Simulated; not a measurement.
# Y2Sn5Sb, r2SCAN0: a self-consistent calculation at fixed positions

Program: an electronic-structure code (development build), plane waves with its own PAW datasets. The cell is a crystal's, with a point defect. It was generated, and needn't be a real material.

## Input

Lengths are in Å, energies in eV and positions fractional. Keys for the starting density, mixing and convergence are left out.

```yaml
crystal:
  lattice:
    - [4.668459, -0.001418, -4.689672]
    - [-0.002727, 4.686823, -0.00131]
    - [4.665288, -0.004037, 4.6865]
  atoms:
    - { symbol: "Y", position: [0.017413, 0.026827, 0.98001] }
    - { symbol: "Y", position: [0.497525, 0.980276, 0.497805] }
    - { symbol: Sn, position: [0.210333, 0.504683, 0.717386] }
    - { symbol: Sb, position: [0.759136, 0.529741, 0.242956] }
    - { symbol: Sn, position: [0.983523, 0.966639, 0.514066] }
    - { symbol: Sn, position: [0.527589, 0.983503, 0.971429] }
    - { symbol: Sn, position: [0.2396, 0.51141, 0.274045] }
    - { symbol: Sn, position: [0.74652, 0.456039, 0.757374] }
kpoints:
  mp_grid: { grid: [2, 2, 2], shift: [0, 0, 0] }
magnetization:
  spin_polarized: false
scf:
  occupations: { method: fermi_dirac, width: 0.0152 }
hamiltonian:
  pseudopotentials: { kind: paw }
  xc: r2scan0
basis:
  ecutwfc: 500
```

## Result

The hybrid ran on the mesh above. Its free energy and density were then corrected to a 3×4×3 mesh, by adding the change that an r2SCAN run showed between the two meshes.

- Free energy: -44412.8804 eV per cell, -5551.6101 eV per atom (its zero depends on the PAW datasets)
- Valence electrons: 107
- k-points at the start of the run: 8
- Spin: not polarised

Electrons near each atom are the smooth valence density's integral over a sphere (radii in Å: Y 1.40, Sn 1.40, Sb 1.40). The spheres may overlap, only waves up to 11 Å⁻¹ are summed, and the values aren't ionic charges.

| Atom | Electrons |
|---|---|
| Y 1 | 8.80 |
| Y 2 | 8.78 |
| Sn 3 | 12.31 |
| Sb 4 | 13.09 |
| Sn 5 | 12.30 |
| Sn 6 | 12.23 |
| Sn 7 | 12.26 |
| Sn 8 | 12.29 |

Long-wave Fourier components of the smooth valence density, as its integral over the cell times exp(-iG·r), in electrons:

| h k l | d, Å | Re | Im |
|---|---|---|---|
| 1 0 0 | 6.617 | 4.37 | 3.52 |
| 0 0 1 | 6.613 | -3.39 | 3.26 |
| 1 0 -1 | 4.688 | -6.85 | 3.64 |
| 0 1 0 | 4.687 | -7.10 | 3.33 |
| 1 0 1 | 4.667 | -6.69 | 5.88 |
| 0 1 -1 | 3.826 | -2.35 | -7.58 |
| 1 -1 0 | 3.825 | -4.75 | 1.95 |
| 1 1 0 | 3.824 | -2.38 | 0.61 |
| 0 1 1 | 3.822 | 7.33 | 1.22 |
| 1 1 -1 | 3.316 | -4.87 | -9.65 |
| 1 -1 -1 | 3.314 | -4.19 | 3.75 |
| 1 -1 1 | 3.309 | -6.25 | -5.40 |
| 2 0 0 | 3.309 | -6.73 | -6.89 |
| 0 0 2 | 3.306 | -6.82 | 2.23 |

This state isn't known to be the ground state.
